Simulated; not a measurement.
# Os2H6, PBEsol with spin-orbit coupling: a self-consistent calculation at fixed positions

Program: an electronic-structure code (development build), plane waves with its own PAW datasets. The cell is a known structure type with other elements put in, at an estimated volume. It was generated, and needn't be a real material.

## Input

Lengths are in Å, energies in eV and positions fractional. Keys for the starting density, mixing and convergence are left out.

```yaml
crystal:
  lattice:
    - [4.195428, 0.0, 0.0]
    - [-2.097714, 3.633348, 0.0]
    - [-2.097714, 1.211116, 3.720006]
  atoms:
    - { symbol: Os, position: [0.0, 0.0, 0.0], spin: 2, spin_axis: [-0.47255, 0.27283, 0.83801] }
    - { symbol: Os, position: [0.5, 0.5, 0.5], spin: 2, spin_axis: [-0.47255, 0.27283, 0.83801] }
    - { symbol: H, position: [0.88, 0.75, 0.75] }
    - { symbol: H, position: [0.25, 0.38, 0.75] }
    - { symbol: H, position: [0.62, 0.12, 0.75] }
    - { symbol: H, position: [0.12, 0.25, 0.25] }
    - { symbol: H, position: [0.75, 0.62, 0.25] }
    - { symbol: H, position: [0.38, 0.88, 0.25] }
kpoints:
  mp_grid: { grid: [5, 5, 5], shift: [0.0, 0.0, 0.5] }
magnetization:
  noncollinear: true
  spin_orbit: true
scf:
  occupations: { method: fermi_dirac }
hamiltonian:
  pseudopotentials: { kind: paw_fr }
  xc: pbesol
basis:
  ecutwfc: 420
```

## Result

- Free energy: -22648.5221 eV per cell, -2831.0653 eV per atom (its zero depends on the PAW datasets)
- Energy extrapolated to zero smearing: -22648.4703 eV per cell
- Valence electrons: 38
- k-points at the start of the run: 63
- Spin: spinor wavefunctions, with every site's spin moment under 0.01 μB

Electrons near each atom are the smooth valence density's integral over a sphere (radii in Å: Os 1.40, H 0.66). The spheres may overlap, only waves up to 11 Å⁻¹ are summed, and the values aren't ionic charges.

| Atom | Electrons |
|---|---|
| Os 1 | 15.40 |
| Os 2 | 15.40 |
| H 3 | 0.85 |
| H 4 | 0.85 |
| H 5 | 0.85 |
| H 6 | 0.85 |
| H 7 | 0.85 |
| H 8 | 0.85 |

Long-wave Fourier components of the smooth valence density, as its integral over the cell times exp(-iG·r), in electrons:

| h k l | d, Å | Re | Im |
|---|---|---|---|
| 0 1 1 | 3.045 | 18.8 | 0.00 |
| 1 0 -1 | 3.045 | 18.8 | 0.00 |
| 1 -1 0 | 3.045 | 18.8 | 0.00 |
| 0 1 -1 | 2.213 | 11.7 | 0.00 |
| 1 -1 -2 | 2.213 | 11.7 | 0.00 |
| 1 0 1 | 2.213 | 11.7 | 0.00 |
| 1 1 0 | 2.098 | 9.76 | 0.00 |
| 1 -2 -1 | 2.098 | 9.76 | 0.00 |
| 2 -1 -1 | 2.098 | 9.76 | 0.00 |
| 0 0 2 | 1.860 | 6.53 | 0.00 |
| 1 -2 -2 | 1.827 | 1.86 | 0.00 |
| 1 1 1 | 1.827 | -1.86 | 0.00 |
| 1 1 -1 | 1.827 | 1.86 | 0.00 |
| 1 -2 0 | 1.827 | -1.86 | 0.00 |

This state isn't known to be the ground state.
